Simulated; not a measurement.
# O3C3SeH3, PBE: a self-consistent calculation at fixed positions

Program: an electronic-structure code (development build), plane waves with its own PAW datasets. The system is an isolated atom, molecule or cluster in a periodic box.

## Input

Lengths are in Å, energies in eV and positions fractional. Keys for the starting density, mixing and convergence are left out.

```yaml
crystal:
  lattice:
    - [13.050296, 0.0, 0.0]
    - [0.0, 12.300011, 0.0]
    - [0.0, 0.0, 12.77299]
  atoms:
    - { symbol: O, position: [0.556816938, 0.629472638, 0.526945415] }
    - { symbol: C, position: [0.503794914, 0.554298403, 0.515373695] }
    - { symbol: C, position: [0.508417173, 0.476230628, 0.424885062] }
    - { symbol: O, position: [0.61501927, 0.421377322, 0.436014007] }
    - { symbol: O, position: [0.408139567, 0.547523849, 0.574297355] }
    - { symbol: C, position: [0.355766893, 0.44904756, 0.57876554], spin: 1.0 }
    - { symbol: Se, position: [0.395444576, 0.370527362, 0.450432644] }
    - { symbol: H, position: [0.50303122, 0.507006244, 0.355237116] }
    - { symbol: H, position: [0.644233107, 0.45106516, 0.377052362] }
    - { symbol: H, position: [0.379616601, 0.400428989, 0.644762884] }
kpoints:
  mp_grid: { grid: [1, 1, 1], shift: [0.0, 0.0, 0.0] }
magnetization:
  spin_polarized: true
scf:
  occupations: { method: fermi_dirac, width: 0.0537 }
hamiltonian:
  pseudopotentials: { kind: paw }
  xc: pbe
basis:
  ecutwfc: 420
```

## Result

- Free energy: -7965.7861 eV per cell, -796.5786 eV per atom (its zero depends on the PAW datasets)
- Energy extrapolated to zero smearing: -7965.7861 eV per cell
- Valence electrons: 49
- k-points at the start of the run: 1
- Spin: collinear
- Total spin moment of the cell: about 1.0 μB

Electrons near each atom are the smooth valence density's integral over a sphere (radii in Å: O 0.95, C 1.06, Se 1.40, H 0.66). The spheres may overlap, only waves up to 11 Å⁻¹ are summed, and the values aren't ionic charges. The spin moments are the program's own, from other spheres that don't overlap.

| Atom | Electrons | Spin moment, μB |
|---|---|---|
| O 1 | 6.01 | 0.02 |
| C 2 | 5.45 | 0.01 |
| C 3 | 4.50 | 0.00 |
| O 4 | 5.87 | 0.01 |
| O 5 | 5.91 | 0.02 |
| C 6 | 4.28 | 0.14 |
| Se 7 | 15.20 | 0.04 |
| H 8 | 1.04 | 0.00 |
| H 9 | 1.20 | 0.00 |
| H 10 | 0.88 | 0.02 |

Long-wave Fourier components of the smooth valence density, as its integral over the cell times exp(-iG·r), in electrons:

| h k l | d, Å | Re | Im |
|---|---|---|---|
| 1 0 0 | 13.050 | -39.6 | -9.38 |
| 0 0 1 | 12.773 | -44.0 | -3.50 |
| 0 1 0 | 12.300 | -39.2 | -9.31 |
| 1 0 1 | 9.128 | 37.8 | 11.3 |
| 1 0 -1 | 9.128 | 33.5 | 5.21 |
| 1 1 0 | 8.951 | 25.2 | 12.9 |
| 1 -1 0 | 8.951 | 38.2 | 1.05 |
| 0 1 1 | 8.860 | 29.4 | 10.4 |
| 0 1 -1 | 8.860 | 40.6 | 5.82 |
| 1 1 1 | 7.330 | -20.4 | -12.7 |
| 1 1 -1 | 7.330 | -24.3 | -9.72 |
| 1 -1 1 | 7.330 | -41.7 | -3.75 |
| 1 -1 -1 | 7.330 | -27.2 | 1.82 |
| 2 0 0 | 6.525 | 17.6 | 12.7 |

This state isn't known to be the ground state.
